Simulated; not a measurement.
# N6FeC6Ag3F, PBEsol: a self-consistent calculation at fixed positions

Program: an electronic-structure code (development build), plane waves with its own PAW datasets. The cell is a crystal's, with a point defect. It was generated, and needn't be a real material.

## Input

Lengths are in Å, energies in eV and positions fractional. Keys for the starting density, mixing and convergence are left out.

```yaml
crystal:
  lattice:
    - [7.150455, 0.027657, 0.030644]
    - [-3.551276, 6.194944, -0.067682]
    - [0.034304, -0.067682, 7.863059]
  atoms:
    - { symbol: "N", position: [0.337882, 0.002285, 0.273812] }
    - { symbol: "N", position: [0.984344, 0.322698, 0.261564] }
    - { symbol: "N", position: [0.655348, 0.656387, 0.27454] }
    - { symbol: "N", position: [0.01004, 0.658625, 0.731621] }
    - { symbol: "N", position: [0.660555, 0.009374, 0.725173] }
    - { symbol: "N", position: [0.339601, 0.327375, 0.722476] }
    - { symbol: Fe, position: [0.987558, 0.985015, 0.98371] }
    - { symbol: C, position: [0.233467, 0.008604, 0.146275] }
    - { symbol: C, position: [0.988654, 0.221773, 0.141039] }
    - { symbol: C, position: [0.777425, 0.766394, 0.157616] }
    - { symbol: C, position: [0.01375, 0.786683, 0.8347] }
    - { symbol: C, position: [0.766398, 0.984923, 0.847592] }
    - { symbol: C, position: [0.248527, 0.230572, 0.855928] }
    - { symbol: Ag, position: [0.488825, 0.006685, 0.508807] }
    - { symbol: Ag, position: [0.986484, 0.506374, 0.479268] }
    - { symbol: Ag, position: [0.515358, 0.515658, 0.498676] }
    - { symbol: F, position: [0.318879, 0.660101, 0.080169] }
kpoints:
  mp_grid: { grid: [3, 3, 3], shift: [0.5, 0.0, 0.0] }
magnetization:
  spin_polarized: false
scf:
  occupations: { method: gaussian, width: 0.0503 }
  lower_state_search: "off"
hamiltonian:
  pseudopotentials: { kind: paw }
  xc: pbesol
basis:
  ecutwfc: 420
```

## Result

- Free energy: -31551.6379 eV per cell, -1855.9787 eV per atom (its zero depends on the PAW datasets)
- Energy extrapolated to zero smearing: -31551.6144 eV per cell
- Valence electrons: 134
- k-points at the start of the run: 14
- Spin: not polarised

Electrons near each atom are the smooth valence density's integral over a sphere (radii in Å: N 1.02, Fe 1.40, C 1.06, Ag 1.40, F 0.96). The spheres may overlap, only waves up to 11 Å⁻¹ are summed, and the values aren't ionic charges.

| Atom | Electrons |
|---|---|
| N 1 | 5.03 |
| N 2 | 5.22 |
| N 3 | 5.11 |
| N 4 | 5.18 |
| N 5 | 5.00 |
| N 6 | 5.06 |
| Fe 7 | 16.46 |
| C 8 | 4.07 |
| C 9 | 4.39 |
| C 10 | 4.16 |
| C 11 | 4.45 |
| C 12 | 4.08 |
| C 13 | 4.14 |
| Ag 14 | 17.94 |
| Ag 15 | 17.89 |
| Ag 16 | 17.97 |
| F 17 | 6.44 |

Long-wave Fourier components of the smooth valence density, as its integral over the cell times exp(-iG·r), in electrons:

| h k l | d, Å | Re | Im |
|---|---|---|---|
| 0 0 1 | 7.862 | -22.9 | -3.05 |
| 1 0 0 | 6.217 | 2.26 | -3.15 |
| 0 1 0 | 6.208 | 2.92 | 7.96 |
| 1 -1 0 | 6.175 | 2.03 | 0.53 |
| 0 1 -1 | 4.913 | 28.7 | -2.30 |
| 1 -1 1 | 4.895 | 33.8 | 12.1 |
| 1 0 -1 | 4.879 | 33.9 | -6.03 |
| 1 0 1 | 4.874 | 30.5 | -6.27 |
| 0 1 1 | 4.832 | 33.2 | 10.4 |
| 1 -1 -1 | 4.819 | 27.5 | 4.81 |
| 0 0 2 | 3.931 | 31.2 | -0.83 |
| 1 1 0 | 3.594 | -9.82 | -0.86 |
| 2 -1 0 | 3.575 | -12.1 | 2.63 |
| 1 -2 0 | 3.570 | -9.61 | -2.59 |

This state isn't known to be the ground state.
